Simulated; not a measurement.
# Ba3Dy4O8F, r2SCAN: a self-consistent calculation at fixed positions

Program: an electronic-structure code (development build), plane waves with its own PAW datasets. The cell is a crystal's, with a point defect. It was generated, and needn't be a real material.

## Input

Lengths are in Å, energies in eV and positions fractional. Keys for the starting density, mixing and convergence are left out.

```yaml
crystal:
  lattice:
    - [6.240704, -0.001781, -0.058703]
    - [-3.121895, 5.349362, -0.048209]
    - [-3.201582, 1.660571, 8.49638]
  atoms:
    - { symbol: Ba, position: [0.007547, 0.023918, 0.986467] }
    - { symbol: Ba, position: [0.129536, 0.787677, 0.489993] }
    - { symbol: Ba, position: [0.581559, 0.444657, 0.724989] }
    - { symbol: Dy, position: [0.395925, 0.564364, 0.253242] }
    - { symbol: Dy, position: [0.884892, 0.150062, 0.578854] }
    - { symbol: Dy, position: [0.73439, 0.235498, 0.224055] }
    - { symbol: Dy, position: [0.293646, 0.686027, 0.905699] }
    - { symbol: O, position: [0.14291, 0.404223, 0.755062] }
    - { symbol: O, position: [0.586047, 0.001944, 0.73537] }
    - { symbol: O, position: [0.002332, 0.884239, 0.747981] }
    - { symbol: O, position: [0.087759, 0.252635, 0.405523] }
    - { symbol: O, position: [0.750581, 0.44122, 0.416011] }
    - { symbol: F, position: [0.566131, 0.903356, 0.400844] }
    - { symbol: O, position: [0.068438, 0.42971, 0.089653] }
    - { symbol: O, position: [0.631799, 0.51309, 0.126634] }
    - { symbol: O, position: [0.45013, 0.958617, 0.099508] }
kpoints:
  mp_grid: { grid: [4, 4, 2], shift: [0.5, 0.5, 0.5] }
magnetization:
  spin_polarized: false
scf:
  occupations: { method: fermi_dirac, width: 0.0135 }
  lower_state_search: standard
hamiltonian:
  pseudopotentials: { kind: paw }
  xc: r2scan
basis:
  ecutwfc: 500
```

## Result

- Free energy: -65730.9359 eV per cell, -4108.1835 eV per atom (its zero depends on the PAW datasets)
- Energy extrapolated to zero smearing: -65730.9024 eV per cell
- Valence electrons: 165
- k-points at the start of the run: 16
- Spin: not polarised

Electrons near each atom are the smooth valence density's integral over a sphere (radii in Å: Ba 1.40, Dy 1.40, O 0.95, F 0.96). The spheres may overlap, only waves up to 11 Å⁻¹ are summed, and the values aren't ionic charges.

| Atom | Electrons |
|---|---|
| Ba 1 | 7.40 |
| Ba 2 | 7.45 |
| Ba 3 | 7.34 |
| Dy 4 | 18.12 |
| Dy 5 | 18.24 |
| Dy 6 | 18.41 |
| Dy 7 | 17.95 |
| O 8 | 5.73 |
| O 9 | 5.62 |
| O 10 | 5.71 |
| O 11 | 5.73 |
| O 12 | 5.71 |
| F 13 | 6.79 |
| O 14 | 5.77 |
| O 15 | 5.71 |
| O 16 | 5.74 |

Long-wave Fourier components of the smooth valence density, as its integral over the cell times exp(-iG·r), in electrons:

| h k l | d, Å | Re | Im |
|---|---|---|---|
| 0 0 1 | 8.489 | -1.67 | -12.4 |
| 1 -1 -1 | 5.277 | -8.11 | -10.4 |
| 0 1 0 | 5.263 | -8.62 | -9.03 |
| 1 0 0 | 5.238 | -2.27 | 3.38 |
| 1 0 -1 | 5.017 | -24.5 | -42.3 |
| 1 -1 0 | 4.962 | -24.4 | 41.0 |
| 0 1 1 | 4.880 | -23.4 | 34.8 |
| 0 0 2 | 4.245 | -15.4 | -3.61 |
| 0 1 -1 | 4.154 | -0.27 | -0.21 |
| 1 -1 -2 | 4.118 | 0.18 | -0.83 |
| 1 0 1 | 4.051 | -1.23 | -0.17 |
| 1 0 -2 | 3.760 | 2.02 | -2.15 |
| 1 -1 1 | 3.699 | -3.50 | 2.86 |
| 0 1 2 | 3.636 | -6.03 | 1.79 |

This state isn't known to be the ground state.
